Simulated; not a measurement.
# Re2Tl4Zr2S8, PBE: a self-consistent calculation at fixed positions

Program: an electronic-structure code (development build), plane waves with its own PAW datasets. The cell is a known structure type with other elements put in, then strained and with its atoms displaced. It was generated, and needn't be a real material.

## Input

Lengths are in Å, energies in eV and positions fractional. Keys for the starting density, mixing and convergence are left out.

```yaml
crystal:
  lattice:
    - [-0.185606, 7.68301, 0.049566]
    - [7.466, -4.016118, 0.04821]
    - [2.046854, -0.088399, -6.16617]
  atoms:
    - { symbol: Re, position: [0.616524, 0.001281, 0.753387] }
    - { symbol: Re, position: [0.38354, 0.005443, 0.243537] }
    - { symbol: Tl, position: [0.62455, 0.490918, 0.779179] }
    - { symbol: Tl, position: [0.124709, 0.504139, 0.742008] }
    - { symbol: Tl, position: [0.373561, 0.50173, 0.236004] }
    - { symbol: Tl, position: [0.87889, 0.503637, 0.269833] }
    - { symbol: Zr, position: [0.110948, 0.998914, 0.752702] }
    - { symbol: Zr, position: [0.880116, 0.004707, 0.264784] }
    - { symbol: S, position: [0.202037, 0.188318, 0.00242] }
    - { symbol: S, position: [0.0058, 0.805451, 0.504628] }
    - { symbol: S, position: [0.800022, 0.803065, 0.000308] }
    - { symbol: S, position: [0.008292, 0.198007, 0.495433] }
    - { symbol: S, position: [0.447992, 0.206912, 0.538108] }
    - { symbol: S, position: [0.230734, 0.785294, 0.970455] }
    - { symbol: S, position: [0.559062, 0.790335, 0.46456] }
    - { symbol: S, position: [0.767327, 0.209947, 0.049637] }
kpoints:
  mp_grid: { grid: [3, 3, 3], shift: [0.5, 0.0, 0.0] }
magnetization:
  spin_polarized: false
scf:
  occupations: { method: fermi_dirac }
  lower_state_search: "off"
hamiltonian:
  pseudopotentials: { kind: paw }
  xc: pbe
basis:
  ecutwfc: 420
```

## Result

- Free energy: -83100.5608 eV per cell, -5193.7851 eV per atom (its zero depends on the PAW datasets)
- Energy extrapolated to zero smearing: -83100.4149 eV per cell
- Valence electrons: 154
- k-points at the start of the run: 14
- Spin: not polarised

Electrons near each atom are the smooth valence density's integral over a sphere (radii in Å: Re 1.40, Tl 1.40, Zr 1.40, S 1.32). The spheres may overlap, only waves up to 11 Å⁻¹ are summed, and the values aren't ionic charges.

| Atom | Electrons |
|---|---|
| Re 1 | 13.06 |
| Re 2 | 13.09 |
| Tl 3 | 11.21 |
| Tl 4 | 11.20 |
| Tl 5 | 11.22 |
| Tl 6 | 11.21 |
| Zr 7 | 10.34 |
| Zr 8 | 10.38 |
| S 9 | 5.47 |
| S 10 | 5.46 |
| S 11 | 5.45 |
| S 12 | 5.53 |
| S 13 | 5.34 |
| S 14 | 5.33 |
| S 15 | 5.38 |
| S 16 | 5.37 |

Long-wave Fourier components of the smooth valence density, as its integral over the cell times exp(-iG·r), in electrons:

| h k l | d, Å | Re | Im |
|---|---|---|---|
| 0 1 0 | 7.016 | 14.0 | -0.63 |
| 1 -1 0 | 6.855 | -0.23 | -0.71 |
| 1 0 0 | 6.620 | 0.72 | -0.09 |
| 0 0 1 | 6.186 | 1.03 | -0.63 |
| 0 1 1 | 5.556 | -1.47 | 0.11 |
| 1 -1 -1 | 5.011 | -0.59 | -1.15 |
| 1 0 1 | 4.851 | -2.61 | -0.50 |
| 1 -1 1 | 4.264 | -1.13 | -1.13 |
| 1 0 -1 | 4.248 | 0.09 | -0.65 |
| 1 -2 0 | 4.070 | -2.33 | 0.62 |
| 0 1 -1 | 4.065 | -0.44 | 0.11 |
| 1 -2 -1 | 3.926 | -0.17 | -1.75 |
| 1 1 0 | 3.923 | -3.90 | 1.29 |
| 2 -1 0 | 3.838 | 1.70 | 0.04 |

This state isn't known to be the ground state.
